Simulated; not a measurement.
# Cu2S8Ni2, r2SCAN: a self-consistent calculation at fixed positions

Program: an electronic-structure code (development build), plane waves with its own PAW datasets. The cell is a known structure type with other elements put in, at an estimated volume. It was generated, and needn't be a real material.

## Input

Lengths are in Å, energies in eV and positions fractional. Keys for the starting density, mixing and convergence are left out.

```yaml
crystal:
  lattice:
    - [0.0, 0.0, 4.03599332]
    - [10.70050771, -10.70050771, 4.03599332]
    - [5.35025385, 5.35025385, -2.01799666]
  atoms:
    - { symbol: Cu, position: [0.0, 0.0, 0.0] }
    - { symbol: Cu, position: [0.0, 0.5, 0.0] }
    - { symbol: S, position: [0.424, 0.007, 0.282] }
    - { symbol: S, position: [0.424, 0.507, 0.282] }
    - { symbol: S, position: [0.562, 0.141, 0.986] }
    - { symbol: S, position: [0.562, 0.641, 0.986] }
    - { symbol: S, position: [0.156, 0.493, 0.718] }
    - { symbol: S, position: [0.156, 0.993, 0.718] }
    - { symbol: S, position: [0.858, 0.359, 0.014] }
    - { symbol: S, position: [0.858, 0.859, 0.014] }
    - { symbol: Ni, position: [0.75, 0.25, 0.5] }
    - { symbol: Ni, position: [0.75, 0.75, 0.5] }
kpoints:
  mp_grid: { grid: [5, 2, 3], shift: [0.5, 0.5, 0.5] }
magnetization:
  spin_polarized: true
scf:
  occupations: { method: fermi_dirac }
hamiltonian:
  pseudopotentials: { kind: paw }
  xc: r2scan
basis:
  ecutwfc: 500
```

## Result

- Free energy: -32178.3998 eV per cell, -2681.5333 eV per atom (its zero depends on the PAW datasets)
- Energy extrapolated to zero smearing: -32178.2321 eV per cell
- Valence electrons: 122
- k-points at the start of the run: 15
- Spin: collinear
- Total spin moment of the cell: about 9.1 μB

Electrons near each atom are the smooth valence density's integral over a sphere (radii in Å: Cu 1.40, S 1.32, Ni 1.38). The spheres may overlap, only waves up to 11 Å⁻¹ are summed, and the values aren't ionic charges. The spin moments are the program's own, from other spheres that don't overlap.

| Atom | Electrons | Spin moment, μB |
|---|---|---|
| Cu 1 | 18.24 | 0.57 |
| Cu 2 | 18.24 | 0.57 |
| S 3 | 4.85 | 1.00 |
| S 4 | 4.85 | 1.00 |
| S 5 | 4.85 | 1.00 |
| S 6 | 4.85 | 1.00 |
| S 7 | 4.85 | 1.00 |
| S 8 | 4.85 | 1.00 |
| S 9 | 4.85 | 1.00 |
| S 10 | 4.85 | 1.00 |
| Ni 11 | 16.58 | -1.73 |
| Ni 12 | 16.58 | -1.73 |

Long-wave Fourier components of the smooth valence density, as its integral over the cell times exp(-iG·r), in electrons:

| h k l | d, Å | Re | Im |
|---|---|---|---|
| 0 2 0 | 7.566 | 19.1 | 0.00 |
| 0 0 1 | 7.566 | 19.1 | 0.00 |
| 0 2 1 | 5.350 | 59.0 | 0.00 |
| 0 2 -1 | 5.350 | 59.0 | 0.00 |
| 0 4 0 | 3.783 | 61.8 | 0.00 |
| 0 0 2 | 3.783 | 61.8 | 0.00 |
| 1 0 0 | 3.776 | 27.2 | 28.3 |
| 1 0 -1 | 3.776 | 27.2 | -28.3 |
| 1 2 0 | 3.776 | 27.2 | -28.3 |
| 1 2 -1 | 3.776 | 27.2 | 28.3 |
| 0 4 1 | 3.384 | -14.0 | 0.00 |
| 0 4 -1 | 3.384 | -9.05 | 0.00 |
| 0 2 2 | 3.384 | -9.10 | 0.00 |
| 0 2 -2 | 3.384 | -14.0 | 0.00 |

This state isn't known to be the ground state.
